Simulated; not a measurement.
# CH4, r2SCAN: a self-consistent calculation at fixed positions

Program: an electronic-structure code (development build), plane waves with its own PAW datasets. The system is an isolated atom, molecule or cluster in a periodic box.

## Input

Lengths are in Å, energies in eV and positions fractional. Keys for the starting density, mixing and convergence are left out.

```yaml
crystal:
  lattice:
    - [12.110076, 0.0, 0.0]
    - [0.0, 12.110076, 0.0]
    - [0.0, 0.0, 12.110076]
  atoms:
    - { symbol: C, position: [0.5, 0.5, 0.5] }
    - { symbol: H, position: [0.58536226, 0.5, 0.5] }
    - { symbol: H, position: [0.5, 0.58536226, 0.5] }
    - { symbol: H, position: [0.41463774, 0.5, 0.5] }
    - { symbol: H, position: [0.5, 0.41463774, 0.5] }
kpoints:
  mp_grid: { grid: [1, 1, 1], shift: [0.0, 0.0, 0.0] }
magnetization:
  spin_polarized: false
scf:
  occupations: { method: fermi_dirac, width: 0.012 }
  lower_state_search: "off"
hamiltonian:
  pseudopotentials: { kind: paw }
  xc: r2scan
basis:
  ecutwfc: 500
```

## Result

- Free energy: -310.8628 eV per cell, -62.1726 eV per atom (its zero depends on the PAW datasets)
- Energy extrapolated to zero smearing: -310.8628 eV per cell
- Valence electrons: 8
- k-points at the start of the run: 1
- Spin: not polarised

Electrons near each atom are the smooth valence density's integral over a sphere (radii in Å: C 1.06, H 0.66). The spheres may overlap, only waves up to 11 Å⁻¹ are summed, and the values aren't ionic charges.

| Atom | Electrons |
|---|---|
| C 1 | 4.86 |
| H 2 | 0.84 |
| H 3 | 0.84 |
| H 4 | 0.84 |
| H 5 | 0.84 |

Long-wave Fourier components of the smooth valence density, as its integral over the cell times exp(-iG·r), in electrons:

| h k l | d, Å | Re | Im |
|---|---|---|---|
| 0 0 1 | 12.110 | -7.64 | 0.00 |
| 0 1 0 | 12.110 | -7.54 | 0.00 |
| 1 0 0 | 12.110 | -7.54 | 0.00 |
| 0 1 1 | 8.563 | 7.21 | 0.00 |
| 0 1 -1 | 8.563 | 7.21 | 0.00 |
| 1 0 1 | 8.563 | 7.21 | 0.00 |
| 1 0 -1 | 8.563 | 7.21 | 0.00 |
| 1 1 0 | 8.563 | 7.11 | 0.00 |
| 1 -1 0 | 8.563 | 7.11 | 0.00 |
| 1 1 1 | 6.992 | -6.80 | 0.00 |
| 1 1 -1 | 6.992 | -6.80 | 0.00 |
| 1 -1 1 | 6.992 | -6.80 | 0.00 |
| 1 -1 -1 | 6.992 | -6.80 | 0.00 |
| 0 0 2 | 6.055 | 6.73 | 0.00 |

This state isn't known to be the ground state.
